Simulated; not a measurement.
# Er7Ir2CB2Ce, a composed functional: a self-consistent calculation at fixed positions

Program: an electronic-structure code (development build), plane waves with its own PAW datasets. The cell is a stack of two films. It was generated, and needn't be a real material.

## Input

Lengths are in Å, energies in eV and positions fractional. Keys for the starting density, mixing and convergence are left out.

```yaml
crystal:
  lattice:
    - [3.733067, -0.017708, 0.01077]
    - [0.930017, 3.533647, 0.00816]
    - [0.076005, 0.041106, 26.474653]
  atoms:
    - { symbol: Er, position: [0.971186, 0.679731, 0.063445] }
    - { symbol: Er, position: [0.286847, 0.93834, 0.170041] }
    - { symbol: Er, position: [0.604693, 0.299414, 0.281595] }
    - { symbol: Er, position: [0.917832, 0.640301, 0.392493] }
    - { symbol: Er, position: [0.21746, 0.976805, 0.496667] }
    - { symbol: Er, position: [0.606925, 0.252136, 0.615159] }
    - { symbol: Er, position: [0.894799, 0.621546, 0.729908] }
    - { symbol: Ir, position: [0.193554, 0.060843, 0.827731] }
    - { symbol: Ir, position: [0.652435, 0.541361, 0.817729] }
    - { symbol: C, position: [0.757774, 0.023784, 0.92362] }
    - { symbol: B, position: [0.632803, 0.960793, 0.851207] }
    - { symbol: B, position: [0.678318, 0.012438, 0.980664] }
    - { symbol: Ce, position: [0.153319, 0.494291, 0.922967] }
kpoints:
  mp_grid: { grid: [5, 5, 1], shift: [0.0, 0.5, 0.5] }
magnetization:
  spin_polarized: false
scf:
  occupations: { method: fermi_dirac, width: 0.0975 }
  lower_state_search: standard
hamiltonian:
  pseudopotentials: { kind: paw }
  xc: { exchange: r2scan, correlation: pbe }
basis:
  ecutwfc: 500
```

## Result

- Free energy: -115702.6281 eV per cell, -8900.2022 eV per atom (its zero depends on the PAW datasets)
- Energy extrapolated to zero smearing: -115701.2735 eV per cell
- Valence electrons: 210
- k-points at the start of the run: 13
- Spin: not polarised

Electrons near each atom are the smooth valence density's integral over a sphere (radii in Å: Er 1.40, Ir 1.40, C 1.06, B 1.15, Ce 1.40). The spheres may overlap, only waves up to 11 Å⁻¹ are summed, and the values aren't ionic charges.

| Atom | Electrons |
|---|---|
| Er 1 | 19.88 |
| Er 2 | 19.88 |
| Er 3 | 19.86 |
| Er 4 | 19.89 |
| Er 5 | 19.87 |
| Er 6 | 19.84 |
| Er 7 | 20.03 |
| Ir 8 | 17.05 |
| Ir 9 | 17.07 |
| C 10 | 4.12 |
| B 11 | 4.56 |
| B 12 | 2.87 |
| Ce 13 | 9.58 |

Long-wave Fourier components of the smooth valence density, as its integral over the cell times exp(-iG·r), in electrons:

| h k l | d, Å | Re | Im |
|---|---|---|---|
| 0 0 1 | 26.474 | 1.94 | 13.3 |
| 0 0 2 | 13.237 | -17.8 | 12.2 |
| 0 0 3 | 8.825 | -23.0 | -13.0 |
| 0 0 4 | 6.619 | -7.18 | -18.0 |
| 0 0 5 | 5.295 | 6.99 | -14.6 |
| 0 0 6 | 4.412 | 2.33 | 7.49 |
| 0 0 7 | 3.782 | -7.29 | -6.69 |
| 1 0 0 | 3.615 | 15.8 | 8.65 |
| 1 0 1 | 3.584 | -4.18 | -3.40 |
| 1 0 -1 | 3.579 | 23.7 | -9.61 |
| 0 1 0 | 3.538 | -3.13 | 13.4 |
| 0 1 1 | 3.508 | 0.33 | 4.87 |
| 0 1 -1 | 3.505 | -8.16 | 28.1 |
| 1 0 2 | 3.491 | 13.0 | -10.9 |

This state isn't known to be the ground state.
